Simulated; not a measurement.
# Mo2As4, PBE +U with spin-orbit coupling: a self-consistent calculation at fixed positions

Program: an electronic-structure code (development build), plane waves with its own PAW datasets. The cell is strained, with displaced atoms. It was generated, and needn't be a real material.

## Input

Lengths are in Å, energies in eV and positions fractional. Keys for the starting density, mixing and convergence are left out.

```yaml
crystal:
  lattice:
    - [-0.006425, 3.35298, 0.007966]
    - [4.461087, -1.685317, 0.061006]
    - [-0.8377, 1.661712, -6.700346]
  atoms:
    - { symbol: Mo, position: [0.84196, 0.376082, 0.690902], spin: 2, spin_axis: [-0.12046, 0.23896, -0.96353] }
    - { symbol: Mo, position: [0.151102, 0.617691, 0.276305], spin: 2, spin_axis: [-0.12046, 0.23896, -0.96353] }
    - { symbol: As, position: [0.158452, 0.249455, 0.992087] }
    - { symbol: As, position: [0.864902, 0.764429, 0.048263] }
    - { symbol: As, position: [0.604211, 0.763332, 0.592965] }
    - { symbol: As, position: [0.405413, 0.198944, 0.407384] }
kpoints:
  mp_grid: { grid: [6, 4, 3], shift: [0.0, 0.0, 0.0] }
magnetization:
  noncollinear: true
  spin_orbit: true
scf:
  occupations: { method: fermi_dirac }
hamiltonian:
  pseudopotentials: { kind: paw_fr }
  xc: pbe
  hubbard:
    projectors: all-electron-ortho-atomic
    sites: [{ species: Mo, l: d, u_eff: 1.3 }]
basis:
  ecutwfc: 420
```

## Result

- Free energy: -29336.4827 eV per cell, -4889.4138 eV per atom (its zero depends on the PAW datasets)
- Energy extrapolated to zero smearing: -29336.4447 eV per cell
- Valence electrons: 88
- k-points at the start of the run: 72
- Spin: spinor wavefunctions, with every site's spin moment under 0.01 μB

Electrons near each atom are the smooth valence density's integral over a sphere (radii in Å: Mo 1.40, As 1.40). The spheres may overlap, only waves up to 11 Å⁻¹ are summed, and the values aren't ionic charges.

| Atom | Electrons |
|---|---|
| Mo 1 | 12.79 |
| Mo 2 | 13.07 |
| As 3 | 14.46 |
| As 4 | 14.55 |
| As 5 | 14.32 |
| As 6 | 14.33 |

Eigenvalues of the Hubbard occupation matrices (spin and orbital together):

- Mo 1 4d: 0.47 0.48 0.52 0.52 0.54 0.54 0.59 0.59 0.61 0.61
- Mo 2 4d: 0.48 0.48 0.54 0.54 0.55 0.55 0.59 0.60 0.64 0.65

Long-wave Fourier components of the smooth valence density, as its integral over the cell times exp(-iG·r), in electrons:

| h k l | d, Å | Re | Im |
|---|---|---|---|
| 0 0 1 | 6.691 | -2.59 | -4.05 |
| 0 1 0 | 4.416 | -9.14 | 0.27 |
| 0 1 -1 | 3.944 | -3.59 | 1.55 |
| 0 1 1 | 3.472 | 4.41 | -0.72 |
| 0 0 2 | 3.346 | 13.4 | -8.14 |
| 1 -1 1 | 3.087 | 4.67 | 1.14 |
| 1 0 0 | 3.084 | 4.78 | -0.24 |
| 1 -1 0 | 3.027 | 9.49 | -1.76 |
| 1 0 1 | 3.012 | 7.03 | -5.04 |
| 0 1 -2 | 2.864 | -7.53 | -5.92 |
| 1 0 -1 | 2.629 | 35.2 | -0.78 |
| 1 -1 2 | 2.623 | 37.7 | -3.62 |
| 1 -1 -1 | 2.515 | 19.5 | 1.02 |
| 0 1 2 | 2.506 | 26.9 | 0.78 |

This state isn't known to be the ground state.
